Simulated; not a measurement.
# Pd5Ba, a composed functional: a self-consistent calculation at fixed positions

Program: an electronic-structure code (development build), plane waves with its own PAW datasets. The cell is a known structure type with other elements put in, then strained and with its atoms displaced. It was generated, and needn't be a real material.

## Input

Lengths are in Å, energies in eV and positions fractional. Keys for the starting density, mixing and convergence are left out.

```yaml
crystal:
  lattice:
    - [5.48623, 0.041103, 0.01612]
    - [-2.707519, 4.496329, -0.027796]
    - [0.01309, -0.018506, 4.365689]
  atoms:
    - { symbol: Pd, position: [0.495309, 0.004276, 0.496754] }
    - { symbol: Pd, position: [0.501786, 0.491098, 0.502388] }
    - { symbol: Pd, position: [0.989655, 0.507038, 0.512182] }
    - { symbol: Ba, position: [0.998781, 0.989059, 0.007809] }
    - { symbol: Pd, position: [0.309321, 0.660306, 0.004301] }
    - { symbol: Pd, position: [0.685685, 0.35508, 0.983173] }
kpoints:
  mp_grid: { grid: [4, 4, 4], shift: [0.5, 0.5, 0.5] }
magnetization:
  spin_polarized: false
scf:
  occupations: { method: fermi_dirac }
  lower_state_search: "off"
hamiltonian:
  pseudopotentials: { kind: paw }
  xc: { exchange: r2scan, correlation: pbe }
basis:
  ecutwfc: 500
```

## Result

- Free energy: -40892.1255 eV per cell, -6815.3542 eV per atom (its zero depends on the PAW datasets)
- Energy extrapolated to zero smearing: -40892.0268 eV per cell
- Valence electrons: 100
- k-points at the start of the run: 32
- Spin: not polarised

Electrons near each atom are the smooth valence density's integral over a sphere (radii in Å: Pd 1.40, Ba 1.40). The spheres may overlap, only waves up to 11 Å⁻¹ are summed, and the values aren't ionic charges.

| Atom | Electrons |
|---|---|
| Pd 1 | 17.48 |
| Pd 2 | 17.46 |
| Pd 3 | 17.51 |
| Ba 4 | 7.49 |
| Pd 5 | 17.43 |
| Pd 6 | 17.50 |

Long-wave Fourier components of the smooth valence density, as the integral over the cell of the density times exp(-iG·r), in electrons:

| h k l | d, Å | Re | Im |
|---|---|---|---|
| 1 0 0 | 4.721 | -20.2 | 0.56 |
| 1 -1 0 | 4.657 | -24.8 | -4.86 |
| 0 1 0 | 4.516 | -25.7 | 0.67 |
| 0 0 1 | 4.365 | -8.76 | 1.89 |
| 1 0 1 | 3.206 | 5.31 | -0.33 |
| 1 0 -1 | 3.204 | 8.45 | -1.18 |
| 1 -1 1 | 3.200 | 4.26 | 0.71 |
| 1 -1 -1 | 3.170 | 1.23 | 2.92 |
| 0 1 -1 | 3.153 | 0.61 | 3.60 |
| 0 1 1 | 3.125 | 3.09 | -0.69 |
| 2 -1 0 | 2.743 | 13.3 | 1.45 |
| 1 1 0 | 2.657 | 12.5 | -0.26 |
| 1 -2 0 | 2.623 | 12.6 | 4.00 |
| 2 0 0 | 2.361 | 16.3 | 1.16 |

This state isn't known to be the ground state.
